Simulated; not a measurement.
# Pb2Pd2, a composed functional: a self-consistent calculation at fixed positions

Program: an electronic-structure code (development build), plane waves with its own PAW datasets. The cell is a known structure type with other elements put in, at an estimated volume. It was generated, and needn't be a real material.

## Input

Lengths are in Å, energies in eV and positions fractional. Keys for the starting density, mixing and convergence are left out.

```yaml
crystal:
  lattice:
    - [4.249559, 0.0, 0.0]
    - [-2.124779, 3.680227, 0.0]
    - [0.0, 0.0, 5.910871]
  atoms:
    - { symbol: Pb, position: [0.0, 0.0, 0.0] }
    - { symbol: Pb, position: [0.0, 0.0, 0.5] }
    - { symbol: Pd, position: [0.3333, 0.6667, 0.25] }
    - { symbol: Pd, position: [0.6666, 0.3333, 0.75] }
kpoints:
  mp_grid: { grid: [5, 5, 3], shift: [0.0, 0.0, 0.0] }
magnetization:
  spin_polarized: false
scf:
  occupations: { method: fermi_dirac }
  lower_state_search: "off"
hamiltonian:
  pseudopotentials: { kind: paw }
  xc: { exchange: { pbe: 0.17, rpw86: 0.83 }, correlation: pbe }
basis:
  ecutwfc: 420
```

## Result

- Free energy: -37972.2407 eV per cell, -9493.0602 eV per atom (its zero depends on the PAW datasets)
- Energy extrapolated to zero smearing: -37972.2126 eV per cell
- Valence electrons: 64
- k-points at the start of the run: 18
- Spin: not polarised

Electrons near each atom are the smooth valence density's integral over a sphere (radii in Å: Pb 1.40, Pd 1.40). The spheres may overlap, only waves up to 11 Å⁻¹ are summed, and the values aren't ionic charges.

| Atom | Electrons |
|---|---|
| Pb 1 | 12.13 |
| Pb 2 | 12.13 |
| Pd 3 | 17.25 |
| Pd 4 | 17.25 |

Long-wave Fourier components of the smooth valence density, as the integral over the cell of the density times exp(-iG·r), in electrons:

| h k l | d, Å | Re | Im |
|---|---|---|---|
| 0 1 0 | 3.680 | 4.51 | 0.00 |
| 1 -1 0 | 3.680 | 4.50 | 0.00 |
| 1 0 0 | 3.680 | 4.50 | 0.00 |
| 0 1 1 | 3.124 | 20.8 | 0.00 |
| 0 1 -1 | 3.124 | -20.8 | 0.00 |
| 1 0 1 | 3.124 | -20.8 | -0.01 |
| 1 0 -1 | 3.124 | 20.8 | 0.01 |
| 1 -1 1 | 3.124 | 20.8 | 0.01 |
| 1 -1 -1 | 3.124 | -20.8 | -0.01 |
| 0 0 2 | 2.955 | -8.39 | 0.00 |
| 0 1 2 | 2.304 | 19.7 | 0.00 |
| 0 1 -2 | 2.304 | 19.7 | 0.00 |
| 1 -1 2 | 2.304 | 19.7 | 0.00 |
| 1 -1 -2 | 2.304 | 19.7 | 0.00 |

This state isn't known to be the ground state.
